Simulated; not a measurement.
# Er3Ge2NiAl3, RPBE: a self-consistent calculation at fixed positions

Program: an electronic-structure code (development build), plane waves with its own PAW datasets. The cell is a slab in vacuum. It was generated, and needn't be a real material.

## Input

Lengths are in Å, energies in eV and positions fractional. Keys for the starting density, mixing and convergence are left out.

```yaml
crystal:
  lattice:
    - [7.009183, 0.0, 0.0]
    - [-3.474851, -6.042581, 0.0]
    - [0.0, 0.0, 19.41990193]
  atoms:
    - { symbol: Er, position: [0.435876, 0.019129, 0.43769531], spin: 3.0 }
    - { symbol: Er, position: [0.000103, 0.3534, 0.45422458], spin: 3.0 }
    - { symbol: Er, position: [0.568844, 0.611455, 0.43841541], spin: 3.0 }
    - { symbol: Ge, position: [0.317673, 0.648506, 0.54980864] }
    - { symbol: Ge, position: [0.667791, 0.356076, 0.54885194] }
    - { symbol: Ni, position: [0.021239, 0.013893, 0.45726818], spin: 2.0 }
    - { symbol: Al, position: [0.995516, 0.782938, 0.56230469] }
    - { symbol: Al, position: [0.225414, 0.248102, 0.55516409] }
    - { symbol: Al, position: [0.784219, 0.98696, 0.54979767] }
kpoints:
  mp_grid: { grid: [3, 3, 1], shift: [0.0, 0.5, 0.0] }
magnetization:
  spin_polarized: true
scf:
  occupations: { method: fermi_dirac }
hamiltonian:
  pseudopotentials: { kind: paw }
  xc: rpbe
efield:
  axis: 3
  dipole_correction: true
basis:
  ecutwfc: 420
```

## Result

- Free energy: -52362.0984 eV per cell, -5818.0109 eV per atom (its zero depends on the PAW datasets)
- Energy extrapolated to zero smearing: -52361.8015 eV per cell
- Valence electrons: 121
- k-points at the start of the run: 5
- Spin: collinear
- Total spin moment of the cell: about 7.5 μB

Electrons near each atom are the smooth valence density's integral over a sphere (radii in Å: Er 1.40, Ge 1.40, Ni 1.38, Al 1.40). The spheres may overlap, only waves up to 11 Å⁻¹ are summed, and the values aren't ionic charges. The spin moments are the program's own, from other spheres that don't overlap.

| Atom | Electrons | Spin moment, μB |
|---|---|---|
| Er 1 | 19.89 | 2.41 |
| Er 2 | 20.07 | 2.49 |
| Er 3 | 19.90 | 2.41 |
| Ge 4 | 12.91 | 0.00 |
| Ge 5 | 12.80 | 0.00 |
| Ni 6 | 17.72 | 0.02 |
| Al 7 | 1.92 | 0.01 |
| Al 8 | 2.07 | 0.00 |
| Al 9 | 2.06 | 0.00 |

Long-wave Fourier components of the smooth valence density, as its integral over the cell times exp(-iG·r), in electrons:

| h k l | d, Å | Re | Im |
|---|---|---|---|
| 0 0 1 | 19.420 | -113 | -15.9 |
| 0 0 2 | 9.710 | 90.0 | 29.0 |
| 0 0 3 | 6.473 | -58.6 | -37.3 |
| 1 0 0 | 6.076 | -7.95 | -2.23 |
| 1 -1 0 | 6.050 | -0.82 | 9.79 |
| 0 1 0 | 6.043 | -3.39 | -6.43 |
| 1 0 1 | 5.799 | 6.16 | 2.92 |
| 1 0 -1 | 5.799 | 6.55 | 1.25 |
| 1 -1 1 | 5.776 | 3.37 | -13.6 |
| 1 -1 -1 | 5.776 | -1.84 | -5.28 |
| 0 1 1 | 5.770 | 2.09 | -0.32 |
| 0 1 -1 | 5.770 | 4.47 | 13.3 |
| 1 0 2 | 5.151 | -1.58 | -2.19 |
| 1 0 -2 | 5.151 | -2.35 | -1.21 |

This state isn't known to be the ground state. An open f shell has many self-consistent states, and a run often ends in a higher one.
